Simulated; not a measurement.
# CaO, a composed functional: a self-consistent calculation at fixed positions

Program: an electronic-structure code (development build), plane waves with its own PAW datasets. The cell matches entry 9006729 of the Crystallography Open Database, at 0.991 times its volume per atom.

## Input

Lengths are in Å, energies in eV and positions fractional. Keys for the starting density, mixing and convergence are left out.

```yaml
crystal:
  lattice:
    - [0.0, 2.47924331, 2.47924331]
    - [2.47924331, 0.0, 2.47924331]
    - [2.47924331, 2.47924331, 0.0]
  atoms:
    - { symbol: Ca, position: [0.0, 0.0, 0.0] }
    - { symbol: O, position: [0.5, 0.5, 0.5] }
kpoints:
  mp_grid: { grid: [6, 6, 6], shift: [0.0, 0.0, 0.0] }
magnetization:
  spin_polarized: false
scf:
  occupations: { method: cold, width: 0.0362 }
  lower_state_search: "off"
hamiltonian:
  pseudopotentials: { kind: paw }
  xc: { exchange: { pbe: 0.73, rpw86: 0.27 }, correlation: lda }
basis:
  ecutwfc: 420
```

## Result

- Free energy: -2423.8461 eV per cell, -1211.9231 eV per atom (its zero depends on the PAW datasets)
- Energy extrapolated to zero smearing: -2423.8461 eV per cell
- Valence electrons: 16
- k-points at the start of the run: 16
- Spin: not polarised

Electrons near each atom are the smooth valence density's integral over a sphere (radii in Å: Ca 1.40, O 0.95). The spheres may overlap, only waves up to 11 Å⁻¹ are summed, and the values aren't ionic charges.

| Atom | Electrons |
|---|---|
| Ca 1 | 8.53 |
| O 2 | 5.66 |

Long-wave Fourier components of the smooth valence density, as its integral over the cell times exp(-iG·r), in electrons:

| h k l | d, Å | Re | Im |
|---|---|---|---|
| 0 1 0 | 2.863 | 0.97 | 0.00 |
| 1 0 0 | 2.863 | 0.97 | 0.00 |
| 1 1 1 | 2.863 | 0.97 | 0.00 |
| 0 0 1 | 2.863 | 0.97 | 0.00 |
| 0 1 1 | 2.479 | 8.74 | 0.00 |
| 1 0 1 | 2.479 | 8.74 | 0.00 |
| 1 1 0 | 2.479 | 8.74 | 0.00 |
| 1 2 1 | 1.753 | 5.27 | 0.00 |
| 2 1 1 | 1.753 | 5.27 | 0.00 |
| 0 1 -1 | 1.753 | 5.27 | 0.00 |
| 1 0 -1 | 1.753 | 5.27 | 0.00 |
| 1 1 2 | 1.753 | 5.27 | 0.00 |
| 1 -1 0 | 1.753 | 5.27 | 0.00 |
| 0 1 2 | 1.495 | 0.26 | 0.00 |

This state isn't known to be the ground state.
